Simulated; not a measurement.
# F6RhCs2, PBE: a self-consistent calculation at fixed positions

Program: an electronic-structure code (development build), plane waves with its own PAW datasets. The cell is a known structure type with other elements put in, at an estimated volume. It was generated, and needn't be a real material.

## Input

Lengths are in Å, energies in eV and positions fractional. Keys for the starting density, mixing and convergence are left out.

```yaml
crystal:
  lattice:
    - [0.0, 4.472944, 4.472944]
    - [4.472944, 0.0, 4.472944]
    - [4.472944, 4.472944, 0.0]
  atoms:
    - { symbol: F, position: [0.79, 0.21, 0.21] }
    - { symbol: F, position: [0.21, 0.79, 0.21] }
    - { symbol: F, position: [0.21, 0.79, 0.79] }
    - { symbol: F, position: [0.79, 0.21, 0.79] }
    - { symbol: F, position: [0.21, 0.21, 0.79] }
    - { symbol: F, position: [0.79, 0.79, 0.21] }
    - { symbol: Rh, position: [0.0, 0.0, 0.0] }
    - { symbol: Cs, position: [0.25, 0.25, 0.25] }
    - { symbol: Cs, position: [0.75, 0.75, 0.75] }
kpoints:
  mp_grid: { grid: [4, 4, 4], shift: [0.0, 0.0, 0.0] }
magnetization:
  spin_polarized: false
scf:
  occupations: { method: fermi_dirac, width: 0.0281 }
  lower_state_search: "off"
hamiltonian:
  pseudopotentials: { kind: paw }
  xc: pbe
basis:
  ecutwfc: 420
```

## Result

- Free energy: -22597.7859 eV per cell, -2510.8651 eV per atom (its zero depends on the PAW datasets)
- Energy extrapolated to zero smearing: -22597.7525 eV per cell
- Valence electrons: 77
- k-points at the start of the run: 8
- Spin: not polarised

Electrons near each atom are the smooth valence density's integral over a sphere (radii in Å: F 0.96, Rh 1.40, Cs 1.40). The spheres may overlap, only waves up to 11 Å⁻¹ are summed, and the values aren't ionic charges.

| Atom | Electrons |
|---|---|
| F 1 | 6.72 |
| F 2 | 6.72 |
| F 3 | 6.72 |
| F 4 | 6.72 |
| F 5 | 6.72 |
| F 6 | 6.72 |
| Rh 7 | 17.47 |
| Cs 8 | 6.69 |
| Cs 9 | 6.69 |

Long-wave Fourier components of the smooth valence density, as the integral over the cell of the density times exp(-iG·r), in electrons:

| h k l | d, Å | Re | Im |
|---|---|---|---|
| 0 0 1 | 5.165 | 23.7 | 0.00 |
| 0 1 0 | 5.165 | 23.7 | 0.00 |
| 1 0 0 | 5.165 | 23.7 | 0.00 |
| 1 1 1 | 5.165 | 23.7 | 0.00 |
| 0 1 1 | 4.473 | 16.9 | 0.00 |
| 1 0 1 | 4.473 | 16.9 | 0.00 |
| 1 1 0 | 4.473 | 16.9 | 0.00 |
| 1 2 1 | 3.163 | 9.02 | 0.00 |
| 2 1 1 | 3.163 | 9.02 | 0.00 |
| 0 1 -1 | 3.163 | 9.02 | 0.00 |
| 1 0 -1 | 3.163 | 9.02 | 0.00 |
| 1 1 2 | 3.163 | 9.02 | 0.00 |
| 1 -1 0 | 3.163 | 9.02 | 0.00 |
| 0 1 2 | 2.697 | 7.58 | 0.00 |

This state isn't known to be the ground state.
